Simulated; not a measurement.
# Cu2Ru4S8, a composed functional: a self-consistent calculation at fixed positions

Program: an electronic-structure code (development build), plane waves with its own PAW datasets. The cell is a known structure type with other elements put in, then strained and with its atoms displaced. It was generated, and needn't be a real material.

## Input

Lengths are in Å, energies in eV and positions fractional. Keys for the starting density, mixing and convergence are left out.

```yaml
crystal:
  lattice:
    - [0.250135, 6.910412, 0.005717]
    - [6.679731, 0.250135, 0.055281]
    - [3.424564, 3.576099, -5.1026]
  atoms:
    - { symbol: Cu, position: [0.995024, 0.997482, 0.004978], spin: 1.0 }
    - { symbol: Cu, position: [0.746271, 0.246948, 0.504361], spin: 1.0 }
    - { symbol: Ru, position: [0.87129, 0.627577, 0.746017], spin: 2.0 }
    - { symbol: Ru, position: [0.379214, 0.62418, 0.246573], spin: 2.0 }
    - { symbol: Ru, position: [0.366049, 0.627062, 0.750431], spin: 2.0 }
    - { symbol: Ru, position: [0.375569, 0.1239, 0.246131], spin: 2.0 }
    - { symbol: S, position: [0.63386, 0.388402, 0.214773] }
    - { symbol: S, position: [0.147881, 0.400741, 0.712603] }
    - { symbol: S, position: [0.150237, 0.385941, 0.224034] }
    - { symbol: S, position: [0.142304, 0.870415, 0.726775] }
    - { symbol: S, position: [0.117463, 0.861673, 0.283163] }
    - { symbol: S, position: [0.604767, 0.363438, 0.789633] }
    - { symbol: S, position: [0.59819, 0.868655, 0.274079] }
    - { symbol: S, position: [0.604173, 0.844271, 0.781763] }
kpoints:
  mp_grid: { grid: [3, 3, 4], shift: [0.5, 0.0, 0.5] }
magnetization:
  spin_polarized: true
scf:
  occupations: { method: fermi_dirac }
hamiltonian:
  pseudopotentials: { kind: paw }
  xc:
    exchange: { pbe: { weight: 1.0, kappa: 0.787, mu: 0.1103 } }
    correlation: { pbesol: 1.0 }
basis:
  ecutwfc: 420
```

## Result

- Free energy: -43450.8601 eV per cell, -3103.6329 eV per atom (its zero depends on the PAW datasets)
- Energy extrapolated to zero smearing: -43450.6433 eV per cell
- Valence electrons: 150
- k-points at the start of the run: 18
- Spin: collinear, with every site's spin moment under 0.01 μB

Electrons near each atom are the smooth valence density's integral over a sphere (radii in Å: Cu 1.40, Ru 1.40, S 1.32). The spheres may overlap, only waves up to 11 Å⁻¹ are summed, and the values aren't ionic charges.

| Atom | Electrons |
|---|---|
| Cu 1 | 18.77 |
| Cu 2 | 18.74 |
| Ru 3 | 15.42 |
| Ru 4 | 15.43 |
| Ru 5 | 15.50 |
| Ru 6 | 15.51 |
| S 7 | 5.50 |
| S 8 | 5.49 |
| S 9 | 5.50 |
| S 10 | 5.58 |
| S 11 | 5.51 |
| S 12 | 5.52 |
| S 13 | 5.55 |
| S 14 | 5.55 |

Long-wave Fourier components of the smooth valence density, as its integral over the cell times exp(-iG·r), in electrons:

| h k l | d, Å | Re | Im |
|---|---|---|---|
| 1 0 0 | 5.726 | -4.76 | -3.88 |
| 1 0 1 | 5.722 | -4.30 | 4.05 |
| 0 1 0 | 5.632 | -3.23 | 4.42 |
| 0 1 1 | 5.550 | -4.17 | -4.52 |
| 0 0 1 | 5.133 | 0.72 | -0.12 |
| 1 1 1 | 4.979 | -0.26 | 0.05 |
| 1 -1 0 | 4.626 | -0.46 | 0.14 |
| 1 1 0 | 3.596 | 31.4 | 1.91 |
| 1 1 2 | 3.552 | 31.4 | 0.66 |
| 1 -1 1 | 3.454 | 31.0 | -1.30 |
| 2 0 1 | 3.448 | 30.9 | -1.61 |
| 1 -1 -1 | 3.418 | 30.9 | 1.56 |
| 0 2 1 | 3.333 | 30.5 | -1.65 |
| 1 0 -1 | 3.066 | 26.0 | -26.3 |

This state isn't known to be the ground state.
